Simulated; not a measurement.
# Ba2YbPdO5, PBE: a self-consistent calculation at fixed positions

Program: an electronic-structure code (development build), plane waves with its own PAW datasets. The cell is a crystal's, with a point defect. It was generated, and needn't be a real material.

## Input

Lengths are in Å, energies in eV and positions fractional. Keys for the starting density, mixing and convergence are left out.

```yaml
crystal:
  lattice:
    - [0.137755, 4.011366, 4.12628]
    - [4.351158, -0.138338, 4.402373]
    - [4.078576, 4.014877, 0.134244]
  atoms:
    - { symbol: Ba, position: [0.281508, 0.234897, 0.242932] }
    - { symbol: Ba, position: [0.751301, 0.756023, 0.750783] }
    - { symbol: Yb, position: [0.498644, 0.508747, 0.510648] }
    - { symbol: Pd, position: [0.00821, 0.999726, 0.001825] }
    - { symbol: O, position: [0.744957, 0.262286, 0.253593] }
    - { symbol: O, position: [0.256116, 0.734221, 0.273771] }
    - { symbol: O, position: [0.762386, 0.254471, 0.727077] }
    - { symbol: O, position: [0.252895, 0.252137, 0.736843] }
    - { symbol: O, position: [0.763864, 0.750769, 0.252829] }
kpoints:
  mp_grid: { grid: [4, 4, 4], shift: [0.5, 0.0, 0.0] }
magnetization:
  spin_polarized: false
scf:
  occupations: { method: fermi_dirac }
  lower_state_search: "off"
hamiltonian:
  pseudopotentials: { kind: paw }
  xc: pbe
basis:
  ecutwfc: 420
```

## Result

- Free energy: -35508.7987 eV per cell, -3945.4221 eV per atom (its zero depends on the PAW datasets)
- Energy extrapolated to zero smearing: -35508.6618 eV per cell
- Valence electrons: 92
- k-points at the start of the run: 32
- Spin: not polarised

Electrons near each atom are the smooth valence density's integral over a sphere (radii in Å: Ba 1.40, Yb 1.40, Pd 1.40, O 0.95). The spheres may overlap, only waves up to 11 Å⁻¹ are summed, and the values aren't ionic charges.

| Atom | Electrons |
|---|---|
| Ba 1 | 7.39 |
| Ba 2 | 7.38 |
| Yb 3 | 22.87 |
| Pd 4 | 17.35 |
| O 5 | 5.61 |
| O 6 | 5.67 |
| O 7 | 5.66 |
| O 8 | 5.62 |
| O 9 | 5.63 |

Long-wave Fourier components of the smooth valence density, as its integral over the cell times exp(-iG·r), in electrons:

| h k l | d, Å | Re | Im |
|---|---|---|---|
| 0 1 0 | 5.042 | -5.59 | -4.47 |
| 1 1 1 | 4.822 | -5.31 | -4.19 |
| 0 0 1 | 4.624 | -7.18 | -4.37 |
| 1 0 0 | 4.620 | -5.99 | 4.67 |
| 1 1 0 | 4.180 | 27.4 | -0.61 |
| 0 1 1 | 4.130 | 38.0 | -1.78 |
| 1 0 1 | 4.079 | 27.4 | -0.61 |
| 1 2 1 | 3.092 | 30.9 | -2.49 |
| 0 1 -1 | 2.967 | 21.1 | 0.17 |
| 1 -1 0 | 2.947 | 29.5 | -0.56 |
| 2 1 1 | 2.874 | 20.0 | -2.63 |
| 1 1 2 | 2.859 | 28.7 | -3.15 |
| 1 0 -1 | 2.804 | 28.0 | 0.01 |
| 1 2 0 | 2.615 | -6.63 | -2.94 |

This state isn't known to be the ground state.
